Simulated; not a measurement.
# La2Ni4, PBE: a self-consistent calculation at fixed positions

Program: an electronic-structure code (development build), plane waves with its own PAW datasets. The cell is a known structure type with other elements put in, then strained and with its atoms displaced. It was generated, and needn't be a real material.

## Input

Lengths are in Å, energies in eV and positions fractional. Keys for the starting density, mixing and convergence are left out.

```yaml
crystal:
  lattice:
    - [-0.07579, 3.882619, 3.857641]
    - [3.851807, -0.025156, 3.807008]
    - [3.84794, 3.828118, -0.021289]
  atoms:
    - { symbol: La, position: [0.986183, 0.034425, 0.968556] }
    - { symbol: La, position: [0.244284, 0.246081, 0.268327] }
    - { symbol: Ni, position: [0.637464, 0.602838, 0.58553] }
    - { symbol: Ni, position: [0.141006, 0.593721, 0.656079] }
    - { symbol: Ni, position: [0.575519, 0.65823, 0.14783] }
    - { symbol: Ni, position: [0.561226, 0.071359, 0.669727] }
kpoints:
  mp_grid: { grid: [4, 4, 4], shift: [0.0, 0.0, 0.0] }
magnetization:
  spin_polarized: false
scf:
  occupations: { method: gaussian, width: 0.2778 }
  lower_state_search: "off"
hamiltonian:
  pseudopotentials: { kind: paw }
  xc: pbe
basis:
  ecutwfc: 420
```

## Result

- Free energy: -35859.9794 eV per cell, -5976.6632 eV per atom (its zero depends on the PAW datasets)
- Energy extrapolated to zero smearing: -35859.8919 eV per cell
- Valence electrons: 94
- k-points at the start of the run: 36
- Spin: not polarised

Electrons near each atom are the smooth valence density's integral over a sphere (radii in Å: La 1.40, Ni 1.38). The spheres may overlap, only waves up to 11 Å⁻¹ are summed, and the values aren't ionic charges.

| Atom | Electrons |
|---|---|
| La 1 | 8.33 |
| La 2 | 8.32 |
| Ni 3 | 17.49 |
| Ni 4 | 17.47 |
| Ni 5 | 17.52 |
| Ni 6 | 17.52 |

Long-wave Fourier components of the smooth valence density, as its integral over the cell times exp(-iG·r), in electrons:

| h k l | d, Å | Re | Im |
|---|---|---|---|
| 1 0 0 | 4.534 | -22.0 | 6.73 |
| 0 1 0 | 4.455 | -13.4 | 16.5 |
| 0 0 1 | 4.450 | -14.7 | 17.0 |
| 1 1 1 | 4.417 | -14.6 | -14.5 |
| 0 1 1 | 3.887 | 10.2 | 0.60 |
| 1 0 1 | 3.867 | 6.05 | 1.53 |
| 1 1 0 | 3.842 | -9.24 | -5.00 |
| 1 -1 0 | 2.770 | 5.24 | 7.69 |
| 1 0 -1 | 2.758 | 4.44 | -2.81 |
| 2 1 1 | 2.736 | 2.25 | 13.4 |
| 0 1 -1 | 2.716 | 7.60 | -3.97 |
| 1 1 2 | 2.714 | 7.80 | -5.63 |
| 1 2 1 | 2.708 | 11.2 | -17.3 |
| 1 -1 -1 | 2.367 | 6.53 | 28.9 |

This state isn't known to be the ground state.
